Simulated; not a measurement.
# Rb2Li2Re2O8, a composed functional: a self-consistent calculation at fixed positions

Program: an electronic-structure code (development build), plane waves with its own PAW datasets. The cell is a known structure type with other elements put in, at an estimated volume. It was generated, and needn't be a real material.

## Input

Lengths are in Å, energies in eV and positions fractional. Keys for the starting density, mixing and convergence are left out.

```yaml
crystal:
  lattice:
    - [2.760557, 4.78142, 0.0]
    - [-2.760557, 4.78142, 0.0]
    - [0.0, 0.0, 9.223722]
  atoms:
    - { symbol: Rb, position: [0.0, 0.0, 0.0] }
    - { symbol: Rb, position: [0.0, 0.0, 0.5] }
    - { symbol: Li, position: [0.3333, 0.3334, 0.182] }
    - { symbol: Li, position: [0.6666, 0.6667, 0.682] }
    - { symbol: Re, position: [0.3333, 0.3334, 0.7917] }
    - { symbol: Re, position: [0.6666, 0.6667, 0.2917] }
    - { symbol: O, position: [0.3333, 0.3334, 0.97] }
    - { symbol: O, position: [0.6666, 0.6667, 0.47] }
    - { symbol: O, position: [0.401, 0.964, 0.2349] }
    - { symbol: O, position: [0.036, 0.365, 0.7349] }
    - { symbol: O, position: [0.635, 0.401, 0.2349] }
    - { symbol: O, position: [0.599, 0.036, 0.7349] }
    - { symbol: O, position: [0.964, 0.635, 0.2349] }
    - { symbol: O, position: [0.365, 0.599, 0.7349] }
kpoints:
  mp_grid: { grid: [4, 4, 2], shift: [0.0, 0.0, 0.0] }
magnetization:
  spin_polarized: false
scf:
  occupations: { method: fermi_dirac, width: 0.1496 }
  lower_state_search: "off"
hamiltonian:
  pseudopotentials: { kind: paw }
  xc: { exchange: { rpw86: 0.73, pbe: 0.27 }, correlation: pbesol }
basis:
  ecutwfc: 420
```

## Result

- Free energy: -33473.5252 eV per cell, -2390.9661 eV per atom (its zero depends on the PAW datasets)
- Energy extrapolated to zero smearing: -33473.2400 eV per cell
- Valence electrons: 102
- k-points at the start of the run: 20
- Spin: not polarised

Electrons near each atom are the smooth valence density's integral over a sphere (radii in Å: Rb 1.40, Li 1.40, Re 1.40, O 0.95). The spheres may overlap, only waves up to 11 Å⁻¹ are summed, and the values aren't ionic charges.

| Atom | Electrons |
|---|---|
| Rb 1 | 7.44 |
| Rb 2 | 7.44 |
| Li 3 | 3.62 |
| Li 4 | 3.62 |
| Re 5 | 17.04 |
| Re 6 | 17.04 |
| O 7 | 5.94 |
| O 8 | 5.94 |
| O 9 | 5.94 |
| O 10 | 5.94 |
| O 11 | 5.94 |
| O 12 | 5.94 |
| O 13 | 5.94 |
| O 14 | 5.94 |

Long-wave Fourier components of the smooth valence density, as its integral over the cell times exp(-iG·r), in electrons:

| h k l | d, Å | Re | Im |
|---|---|---|---|
| 1 0 0 | 4.781 | -11.8 | -0.01 |
| 0 1 0 | 4.781 | -11.8 | 0.01 |
| 1 1 0 | 4.781 | -11.8 | 0.00 |
| 0 0 2 | 4.612 | -31.5 | 5.35 |
| 1 0 1 | 4.245 | 19.9 | -14.9 |
| 1 0 -1 | 4.245 | -19.9 | -14.9 |
| 0 1 1 | 4.245 | 19.9 | -14.9 |
| 0 1 -1 | 4.245 | -19.9 | -14.9 |
| 1 1 1 | 4.245 | -19.9 | 14.9 |
| 1 1 -1 | 4.245 | 19.9 | 14.9 |
| 0 1 2 | 3.319 | 18.5 | -3.79 |
| 0 1 -2 | 3.319 | 18.5 | 3.79 |
| 1 0 2 | 3.319 | 18.5 | -3.79 |
| 1 0 -2 | 3.319 | 18.5 | 3.79 |

This state isn't known to be the ground state.
